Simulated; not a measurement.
# Mn2F4, PBE +U: a self-consistent calculation at fixed positions

Program: an electronic-structure code (development build), plane waves with its own PAW datasets. The cell is a known structure type with other elements put in, at an estimated volume. It was generated, and needn't be a real material.

## Input

Lengths are in Å, energies in eV and positions fractional. Keys for the starting density, mixing and convergence are left out.

```yaml
crystal:
  lattice:
    - [5.01200072, 0.0, 0.0]
    - [0.0, 5.01200072, 0.0]
    - [0.0, 0.0, 3.29464708]
  atoms:
    - { symbol: Mn, position: [0.0, 0.0, 0.0], spin: 5.0 }
    - { symbol: Mn, position: [0.5, 0.5, 0.5], spin: -5.0 }
    - { symbol: F, position: [0.304, 0.304, 0.0] }
    - { symbol: F, position: [0.696, 0.696, 0.0] }
    - { symbol: F, position: [0.804, 0.196, 0.5] }
    - { symbol: F, position: [0.196, 0.804, 0.5] }
kpoints:
  mp_grid: { grid: [4, 4, 6], shift: [0.5, 0.5, 0.0] }
magnetization:
  spin_polarized: true
scf:
  occupations: { method: fermi_dirac }
hamiltonian:
  pseudopotentials: { kind: paw }
  xc: pbe
  hubbard:
    projectors: all-electron-ortho-atomic
    sites: [{ species: Mn, l: d, u_eff: 4.89 }]
basis:
  ecutwfc: 420
```

## Result

- Free energy: -11032.9845 eV per cell, -1838.8308 eV per atom (its zero depends on the PAW datasets)
- Energy extrapolated to zero smearing: -11032.9845 eV per cell
- Valence electrons: 58
- k-points at the start of the run: 24
- Spin: collinear
- Total spin moment of the cell: about 0.0 μB

Electrons near each atom are the smooth valence density's integral over a sphere (radii in Å: Mn 1.40, F 0.96). The spheres may overlap, only waves up to 11 Å⁻¹ are summed, and the values aren't ionic charges. The spin moments are the program's own, from other spheres that don't overlap.

| Atom | Electrons | Spin moment, μB |
|---|---|---|
| Mn 1 | 13.93 | 4.29 |
| Mn 2 | 13.93 | -4.29 |
| F 3 | 6.73 | -0.02 |
| F 4 | 6.73 | -0.02 |
| F 5 | 6.73 | 0.02 |
| F 6 | 6.73 | 0.02 |

Long-wave Fourier components of the smooth valence density, as its integral over the cell times exp(-iG·r), in electrons:

| h k l | d, Å | Re | Im |
|---|---|---|---|
| 1 1 0 | 3.544 | 24.9 | 0.00 |
| 1 -1 0 | 3.544 | 24.9 | 0.00 |
| 0 1 1 | 2.753 | 12.6 | 0.00 |
| 0 1 -1 | 2.753 | 12.6 | 0.00 |
| 1 0 1 | 2.753 | 12.6 | 0.00 |
| 1 0 -1 | 2.753 | 12.6 | 0.00 |
| 0 2 0 | 2.506 | 3.18 | 0.00 |
| 2 0 0 | 2.506 | 3.18 | 0.00 |
| 1 1 1 | 2.413 | -17.0 | 0.00 |
| 1 1 -1 | 2.413 | -17.0 | 0.00 |
| 1 -1 1 | 2.413 | 17.0 | 0.00 |
| 1 -1 -1 | 2.413 | 17.0 | 0.00 |
| 1 2 0 | 2.241 | 10.6 | 0.00 |
| 1 -2 0 | 2.241 | -10.6 | 0.00 |

This state isn't known to be the ground state.
